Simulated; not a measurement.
# CrCs2F5C, PBEsol: a self-consistent calculation at fixed positions

Program: an electronic-structure code (development build), plane waves with its own PAW datasets. The cell is a crystal's, with a point defect. It was generated, and needn't be a real material.

## Input

Lengths are in Å, energies in eV and positions fractional. Keys for the starting density, mixing and convergence are left out.

```yaml
crystal:
  lattice:
    - [0.019672, 4.095129, 4.05618]
    - [4.031461, -0.033843, 4.109696]
    - [3.985853, 4.103037, 0.011764]
  atoms:
    - { symbol: Cr, position: [0.003384, 0.997017, 0.013959] }
    - { symbol: Cs, position: [0.251341, 0.262899, 0.248432] }
    - { symbol: Cs, position: [0.751395, 0.742961, 0.754797] }
    - { symbol: F, position: [0.801785, 0.207552, 0.199344] }
    - { symbol: F, position: [0.200367, 0.796086, 0.202943] }
    - { symbol: F, position: [0.20024, 0.796244, 0.797693] }
    - { symbol: C, position: [0.794204, 0.205416, 0.794256] }
    - { symbol: F, position: [0.196178, 0.215528, 0.794798] }
    - { symbol: F, position: [0.792218, 0.808142, 0.207387] }
kpoints:
  mp_grid: { grid: [4, 4, 4], shift: [0.5, 0.5, 0.0] }
magnetization:
  spin_polarized: false
scf:
  occupations: { method: fermi_dirac }
  lower_state_search: "off"
hamiltonian:
  pseudopotentials: { kind: paw }
  xc: pbesol
total_charge: -1
basis:
  ecutwfc: 420
```

## Result

- Free energy: -18757.4774 eV per cell, -2084.1642 eV per atom (its zero depends on the PAW datasets)
- Energy extrapolated to zero smearing: -18757.3940 eV per cell
- Valence electrons: 72
- k-points at the start of the run: 32
- Spin: not polarised

Electrons near each atom are the smooth valence density's integral over a sphere (radii in Å: Cr 1.40, Cs 1.40, F 0.96, C 1.06). The spheres may overlap, only waves up to 11 Å⁻¹ are summed, and the values aren't ionic charges.

| Atom | Electrons |
|---|---|
| Cr 1 | 19.60 |
| Cs 2 | 6.81 |
| Cs 3 | 6.81 |
| F 4 | 6.95 |
| F 5 | 6.97 |
| F 6 | 6.87 |
| C 7 | 3.73 |
| F 8 | 6.87 |
| F 9 | 6.91 |

Long-wave Fourier components of the smooth valence density, as its integral over the cell times exp(-iG·r), in electrons:

| h k l | d, Å | Re | Im |
|---|---|---|---|
| 0 1 0 | 4.743 | 20.7 | 2.67 |
| 1 1 1 | 4.691 | 22.1 | -3.93 |
| 0 0 1 | 4.671 | 21.7 | -3.68 |
| 1 0 0 | 4.660 | 22.0 | -2.87 |
| 1 0 1 | 4.116 | 18.0 | -2.51 |
| 1 1 0 | 4.077 | 12.8 | 0.54 |
| 0 1 1 | 3.998 | 12.7 | -1.39 |
| 0 1 -1 | 2.911 | 9.86 | 3.02 |
| 2 1 1 | 2.882 | 10.1 | -3.26 |
| 1 2 1 | 2.878 | 4.31 | 0.46 |
| 1 -1 0 | 2.877 | 9.91 | -0.94 |
| 1 1 2 | 2.859 | 9.67 | -4.25 |
| 1 0 -1 | 2.832 | 4.35 | 0.44 |
| 1 -1 1 | 2.488 | 8.44 | 1.28 |

This state isn't known to be the ground state.
